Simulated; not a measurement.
# SnSrLi2Se4, PBE: a self-consistent calculation at fixed positions

Program: an electronic-structure code (development build), plane waves with its own PAW datasets. The cell is a known structure type with other elements put in, then strained and with its atoms displaced. It was generated, and needn't be a real material.

## Input

Lengths are in Å, energies in eV and positions fractional. Keys for the starting density, mixing and convergence are left out.

```yaml
crystal:
  lattice:
    - [-3.624286, 3.50373, 4.182388]
    - [3.492689, -3.506813, 4.074309]
    - [3.584911, 3.467438, -4.184981]
  atoms:
    - { symbol: Sn, position: [0.014597, 0.97941, 0.977199] }
    - { symbol: Sr, position: [0.525783, 0.53773, 0.009274] }
    - { symbol: Li, position: [0.202042, 0.676342, 0.493491] }
    - { symbol: Li, position: [0.73158, 0.259984, 0.486487] }
    - { symbol: Se, position: [0.990632, 0.993253, 0.383168] }
    - { symbol: Se, position: [0.995525, 0.418739, 0.035851] }
    - { symbol: Se, position: [0.607887, 0.590203, 0.587449] }
    - { symbol: Se, position: [0.386298, 0.987774, 0.030342] }
kpoints:
  mp_grid: { grid: [4, 4, 4], shift: [0.0, 0.5, 0.0] }
magnetization:
  spin_polarized: false
scf:
  occupations: { method: fermi_dirac }
  lower_state_search: "off"
hamiltonian:
  pseudopotentials: { kind: paw }
  xc: pbe
basis:
  ecutwfc: 420
```

## Result

- Free energy: -31862.0158 eV per cell, -3982.7520 eV per atom (its zero depends on the PAW datasets)
- Energy extrapolated to zero smearing: -31862.0157 eV per cell
- Valence electrons: 94
- k-points at the start of the run: 32
- Spin: not polarised

Electrons near each atom are the smooth valence density's integral over a sphere (radii in Å: Sn 1.40, Sr 1.40, Li 1.40, Se 1.40). The spheres may overlap, only waves up to 11 Å⁻¹ are summed, and the values aren't ionic charges.

| Atom | Electrons |
|---|---|
| Sn 1 | 12.37 |
| Sr 2 | 8.00 |
| Li 3 | 2.78 |
| Li 4 | 2.86 |
| Se 5 | 15.04 |
| Se 6 | 15.02 |
| Se 7 | 15.11 |
| Se 8 | 15.24 |

Long-wave Fourier components of the smooth valence density, as its integral over the cell times exp(-iG·r), in electrons:

| h k l | d, Å | Re | Im |
|---|---|---|---|
| 1 0 -1 | 5.457 | 11.2 | -2.46 |
| 0 1 -1 | 5.328 | 11.7 | 4.33 |
| 1 0 0 | 5.323 | 11.0 | 1.12 |
| 0 1 0 | 5.290 | 6.80 | 5.27 |
| 1 -1 0 | 4.994 | 17.4 | -5.00 |
| 0 0 1 | 4.938 | 18.2 | -6.90 |
| 1 1 -1 | 4.127 | -24.9 | -8.25 |
| 1 -1 -1 | 3.537 | -21.9 | -5.73 |
| 1 -1 1 | 3.485 | -19.7 | 1.49 |
| 2 0 -1 | 3.215 | 9.55 | 26.8 |
| 1 1 -2 | 3.203 | 19.4 | -35.4 |
| 0 2 -1 | 3.148 | 11.7 | 27.6 |
| 1 1 0 | 3.132 | 13.3 | -23.6 |
| 2 -1 -1 | 2.986 | -6.01 | 14.1 |

This state isn't known to be the ground state.
